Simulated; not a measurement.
# La2MnN3, r2SCAN50: a self-consistent calculation at fixed positions

Program: an electronic-structure code (development build), plane waves with its own PAW datasets. The cell is a known structure type with other elements put in, at an estimated volume. It was generated, and needn't be a real material.

## Input

Lengths are in Å, energies in eV and positions fractional. Keys for the starting density, mixing and convergence are left out.

```yaml
crystal:
  lattice:
    - [0.0, 3.447601, 0.0]
    - [3.753316, 0.0, 0.0]
    - [1.876658, 1.723801, -6.235659]
  atoms:
    - { symbol: La, position: [0.35332, 0.35332, 0.29336], spin: 0.0 }
    - { symbol: La, position: [0.64668, 0.64668, 0.70664], spin: 0.0 }
    - { symbol: Mn, position: [0.0, 0.0, 0.0], spin: 4.5 }
    - { symbol: "N", position: [0.0, 0.5, 0.0], spin: 0.0 }
    - { symbol: "N", position: [0.1638, 0.1638, 0.6724], spin: 0.0 }
    - { symbol: "N", position: [0.8362, 0.8362, 0.3276], spin: 0.0 }
kpoints:
  mp_grid: { grid: [5, 5, 3], shift: [0, 0, 0] }
magnetization:
  spin_polarized: true
scf:
  occupations: { method: fermi_dirac }
hamiltonian:
  pseudopotentials: { kind: paw }
  xc: r2scan50
basis:
  ecutwfc: 500
```

## Result

- Free energy: -17589.3763 eV per cell, -2931.5627 eV per atom (its zero depends on the PAW datasets)
- Energy extrapolated to zero smearing: -17589.3763 eV per cell
- Valence electrons: 52
- k-points at the start of the run: 38
- Spin: collinear
- Total spin moment of the cell: about 4.0 μB

Electrons near each atom are the smooth valence density's integral over a sphere (radii in Å: La 1.40, Mn 1.40, N 1.02). The spheres may overlap, only waves up to 11 Å⁻¹ are summed, and the values aren't ionic charges. The spin moments are the program's own, from other spheres that don't overlap.

| Atom | Electrons | Spin moment, μB |
|---|---|---|
| La 1 | 8.40 | 0.01 |
| La 2 | 8.40 | 0.01 |
| Mn 3 | 15.21 | 3.29 |
| N 4 | 5.19 | 0.00 |
| N 5 | 4.98 | -0.04 |
| N 6 | 4.98 | -0.04 |

Long-wave Fourier components of the smooth valence density, as its integral over the cell times exp(-iG·r), in electrons:

| h k l | d, Å | Re | Im |
|---|---|---|---|
| 0 0 1 | 6.236 | 9.10 | 0.00 |
| 0 1 0 | 3.594 | 4.87 | 0.00 |
| 0 1 1 | 3.594 | 4.87 | 0.00 |
| 1 0 0 | 3.323 | 13.1 | 0.00 |
| 1 0 1 | 3.323 | 13.1 | 0.00 |
| 0 0 2 | 3.118 | 2.46 | 0.00 |
| 0 1 2 | 2.786 | 6.17 | 0.00 |
| 0 1 -1 | 2.786 | 6.17 | 0.00 |
| 1 0 -1 | 2.654 | 12.4 | 0.00 |
| 1 0 2 | 2.654 | 12.4 | 0.00 |
| 1 1 1 | 2.539 | 18.1 | 0.00 |
| 1 -1 0 | 2.539 | 18.1 | 0.00 |
| 1 1 0 | 2.352 | 2.12 | 0.00 |
| 1 1 2 | 2.352 | 2.12 | 0.00 |

This state isn't known to be the ground state.
